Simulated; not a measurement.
# I2Si2O4, r2SCAN with spin-orbit coupling: a self-consistent calculation at fixed positions

Program: an electronic-structure code (development build), plane waves with its own PAW datasets. The cell is a known structure type with other elements put in, at an estimated volume. It was generated, and needn't be a real material.

## Input

Lengths are in Å, energies in eV and positions fractional. Keys for the starting density, mixing and convergence are left out.

```yaml
crystal:
  lattice:
    - [0.0, 5.466085, 0.0]
    - [5.466085, 0.0, 0.0]
    - [2.733042, 2.733042, -4.240935]
  atoms:
    - { symbol: I, position: [0.5, 0.5, 0.0] }
    - { symbol: I, position: [0.25, 0.75, 0.5] }
    - { symbol: Si, position: [0.0, 0.0, 0.0] }
    - { symbol: Si, position: [0.75, 0.25, 0.5] }
    - { symbol: O, position: [0.375, 0.2824, 0.75] }
    - { symbol: O, position: [0.7176, 0.125, 0.25] }
    - { symbol: O, position: [0.875, 0.9676, 0.75] }
    - { symbol: O, position: [0.0324, 0.625, 0.25] }
kpoints:
  mp_grid: { grid: [4, 4, 4], shift: [0.0, 0.0, 0.5] }
magnetization:
  noncollinear: true
  spin_orbit: true
scf:
  occupations: { method: fermi_dirac }
hamiltonian:
  pseudopotentials: { kind: paw_fr }
  xc: r2scan
basis:
  ecutwfc: 500
```

## Result

- Free energy: -18577.8612 eV per cell, -2322.2327 eV per atom (its zero depends on the PAW datasets)
- Energy extrapolated to zero smearing: -18577.7826 eV per cell
- Valence electrons: 66
- k-points at the start of the run: 64 (the crystal's symmetry wasn't imposed)
- Spin: spinor wavefunctions, with every site's spin moment under 0.01 μB

Electrons near each atom are the smooth valence density's integral over a sphere (radii in Å: I 1.40, Si 1.40, O 0.95). The spheres may overlap, only waves up to 11 Å⁻¹ are summed, and the values aren't ionic charges.

| Atom | Electrons |
|---|---|
| I 1 | 15.03 |
| I 2 | 15.03 |
| Si 3 | 3.63 |
| Si 4 | 3.63 |
| O 5 | 5.64 |
| O 6 | 5.64 |
| O 7 | 5.64 |
| O 8 | 5.64 |

Long-wave Fourier components of the smooth valence density, as its integral over the cell times exp(-iG·r), in electrons:

| h k l | d, Å | Re | Im |
|---|---|---|---|
| 0 1 0 | 4.595 | -7.18 | 7.18 |
| 1 0 0 | 4.595 | -7.18 | -7.18 |
| 0 1 1 | 4.595 | -7.18 | -7.18 |
| 1 0 1 | 4.595 | -7.18 | 7.18 |
| 1 1 0 | 2.857 | 20.6 | 14.3 |
| 1 -1 1 | 2.857 | 20.6 | 14.3 |
| 1 -1 -1 | 2.857 | 20.6 | -14.3 |
| 1 1 2 | 2.857 | 20.6 | -14.3 |
| 0 2 1 | 2.733 | 8.26 | 0.00 |
| 2 0 1 | 2.733 | 8.26 | 0.00 |
| 0 1 -1 | 2.511 | -11.1 | -11.1 |
| 1 0 -1 | 2.511 | -11.1 | 11.1 |
| 0 1 2 | 2.511 | -11.1 | 11.1 |
| 1 0 2 | 2.511 | -11.1 | -11.1 |

This state isn't known to be the ground state.
